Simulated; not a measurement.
# K2TeBr6, r2SCAN with spin-orbit coupling: a self-consistent calculation at fixed positions

Program: an electronic-structure code (development build), plane waves with its own PAW datasets. The cell matches entry 2107058 of the Crystallography Open Database, at 0.991 times its volume per atom.

## Input

Lengths are in Å, energies in eV and positions fractional. Keys for the starting density, mixing and convergence are left out.

```yaml
crystal:
  lattice:
    - [0.0, 5.357063, 5.357063]
    - [5.357063, 0.0, 5.357063]
    - [5.357063, 5.357063, 0.0]
  atoms:
    - { symbol: K, position: [0.25, 0.25, 0.25] }
    - { symbol: K, position: [0.75, 0.75, 0.75] }
    - { symbol: Te, position: [0.0, 0.0, 0.0] }
    - { symbol: Br, position: [0.7532, 0.2468, 0.2468] }
    - { symbol: Br, position: [0.2468, 0.7532, 0.2468] }
    - { symbol: Br, position: [0.2468, 0.7532, 0.7532] }
    - { symbol: Br, position: [0.7532, 0.2468, 0.7532] }
    - { symbol: Br, position: [0.2468, 0.2468, 0.7532] }
    - { symbol: Br, position: [0.7532, 0.7532, 0.2468] }
kpoints:
  mp_grid: { grid: [3, 3, 3], shift: [0.0, 0.0, 0.0] }
magnetization:
  noncollinear: true
  spin_orbit: true
scf:
  occupations: { method: fermi_dirac }
hamiltonian:
  pseudopotentials: { kind: paw_fr }
  xc: r2scan
basis:
  ecutwfc: 500
```

## Result

- Free energy: -26814.0260 eV per cell, -2979.3362 eV per atom (its zero depends on the PAW datasets)
- Energy extrapolated to zero smearing: -26814.0260 eV per cell
- Valence electrons: 76
- k-points at the start of the run: 4
- Spin: spinor wavefunctions, with every site's spin moment under 0.01 μB

Electrons near each atom are the smooth valence density's integral over a sphere (radii in Å: K 1.40, Te 1.40, Br 1.40). The spheres may overlap, only waves up to 11 Å⁻¹ are summed, and the values aren't ionic charges.

| Atom | Electrons |
|---|---|
| K 1 | 7.77 |
| K 2 | 7.77 |
| Te 3 | 13.92 |
| Br 4 | 6.10 |
| Br 5 | 6.10 |
| Br 6 | 6.10 |
| Br 7 | 6.10 |
| Br 8 | 6.10 |
| Br 9 | 6.10 |

Long-wave Fourier components of the smooth valence density, as its integral over the cell times exp(-iG·r), in electrons:

| h k l | d, Å | Re | Im |
|---|---|---|---|
| 0 0 1 | 6.186 | 14.2 | 0.00 |
| 0 1 0 | 6.186 | 14.2 | 0.00 |
| 1 0 0 | 6.186 | 14.2 | 0.00 |
| 1 1 1 | 6.186 | 14.2 | 0.00 |
| 0 1 1 | 5.357 | 9.44 | 0.00 |
| 1 0 1 | 5.357 | 9.44 | 0.00 |
| 1 1 0 | 5.357 | 9.44 | 0.00 |
| 0 1 -1 | 3.788 | 14.6 | 0.00 |
| 1 0 -1 | 3.788 | 14.6 | 0.00 |
| 1 1 2 | 3.788 | 14.6 | 0.00 |
| 1 2 1 | 3.788 | 14.6 | 0.00 |
| 1 -1 0 | 3.788 | 14.6 | 0.00 |
| 2 1 1 | 3.788 | 14.6 | 0.00 |
| 0 1 2 | 3.230 | 9.64 | 0.00 |

This state isn't known to be the ground state.
